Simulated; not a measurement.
# Sc4O6S2, r2SCAN: a self-consistent calculation at fixed positions

Program: an electronic-structure code (development build), plane waves with its own PAW datasets. The cell is a known structure type with other elements put in, at an estimated volume. It was generated, and needn't be a real material.

## Input

Lengths are in Å, energies in eV and positions fractional. Keys for the starting density, mixing and convergence are left out.

```yaml
crystal:
  lattice:
    - [2.719755, 4.710751, 0.0]
    - [-2.719755, 4.710751, 0.0]
    - [0.0, 0.0, 6.123889]
  atoms:
    - { symbol: Sc, position: [0.0, 0.0, 0.0] }
    - { symbol: O, position: [0.269, 0.1126, 0.2595] }
    - { symbol: O, position: [0.6184, 0.269, 0.2595] }
    - { symbol: O, position: [0.1126, 0.6184, 0.2595] }
    - { symbol: O, position: [0.731, 0.8874, 0.7405] }
    - { symbol: O, position: [0.3816, 0.731, 0.7405] }
    - { symbol: O, position: [0.8874, 0.3816, 0.7405] }
    - { symbol: Sc, position: [0.3333, 0.3334, 0.6246] }
    - { symbol: Sc, position: [0.6667, 0.6666, 0.3754] }
    - { symbol: S, position: [0.3333, 0.3334, 0.14428] }
    - { symbol: S, position: [0.6667, 0.6666, 0.85572] }
    - { symbol: Sc, position: [0.0, 0.0, 0.5] }
kpoints:
  mp_grid: { grid: [4, 4, 3], shift: [0.0, 0.0, 0.0] }
magnetization:
  spin_polarized: false
scf:
  occupations: { method: cold, width: 0.2532 }
  lower_state_search: "off"
hamiltonian:
  pseudopotentials: { kind: paw }
  xc: r2scan
basis:
  ecutwfc: 500
```

## Result

- Free energy: -13782.9521 eV per cell, -1148.5793 eV per atom (its zero depends on the PAW datasets)
- Energy extrapolated to zero smearing: -13782.9472 eV per cell
- Valence electrons: 92
- k-points at the start of the run: 26
- Spin: not polarised

Electrons near each atom are the smooth valence density's integral over a sphere (radii in Å: Sc 1.40, O 0.95, S 1.32). The spheres may overlap, only waves up to 11 Å⁻¹ are summed, and the values aren't ionic charges.

| Atom | Electrons |
|---|---|
| Sc 1 | 9.53 |
| O 2 | 5.88 |
| O 3 | 5.88 |
| O 4 | 5.88 |
| O 5 | 5.88 |
| O 6 | 5.88 |
| O 7 | 5.88 |
| Sc 8 | 9.52 |
| Sc 9 | 9.52 |
| S 10 | 7.74 |
| S 11 | 7.74 |
| Sc 12 | 9.78 |

Long-wave Fourier components of the smooth valence density, as its integral over the cell times exp(-iG·r), in electrons:

| h k l | d, Å | Re | Im |
|---|---|---|---|
| 0 0 1 | 6.124 | -9.29 | 0.00 |
| 0 1 0 | 4.711 | 3.41 | 0.00 |
| 1 0 0 | 4.711 | 3.43 | 0.00 |
| 1 1 0 | 4.711 | 3.43 | 0.00 |
| 0 1 1 | 3.734 | -1.60 | 0.00 |
| 0 1 -1 | 3.734 | 7.88 | 0.00 |
| 1 0 1 | 3.734 | -1.61 | 0.00 |
| 1 0 -1 | 3.734 | 7.87 | 0.00 |
| 1 1 1 | 3.734 | 7.87 | 0.00 |
| 1 1 -1 | 3.734 | -1.61 | 0.00 |
| 0 0 2 | 3.062 | -14.2 | 0.00 |
| 1 -1 0 | 2.720 | 18.8 | 0.00 |
| 1 2 0 | 2.720 | 18.8 | 0.00 |
| 2 1 0 | 2.720 | 18.8 | 0.00 |

This state isn't known to be the ground state.
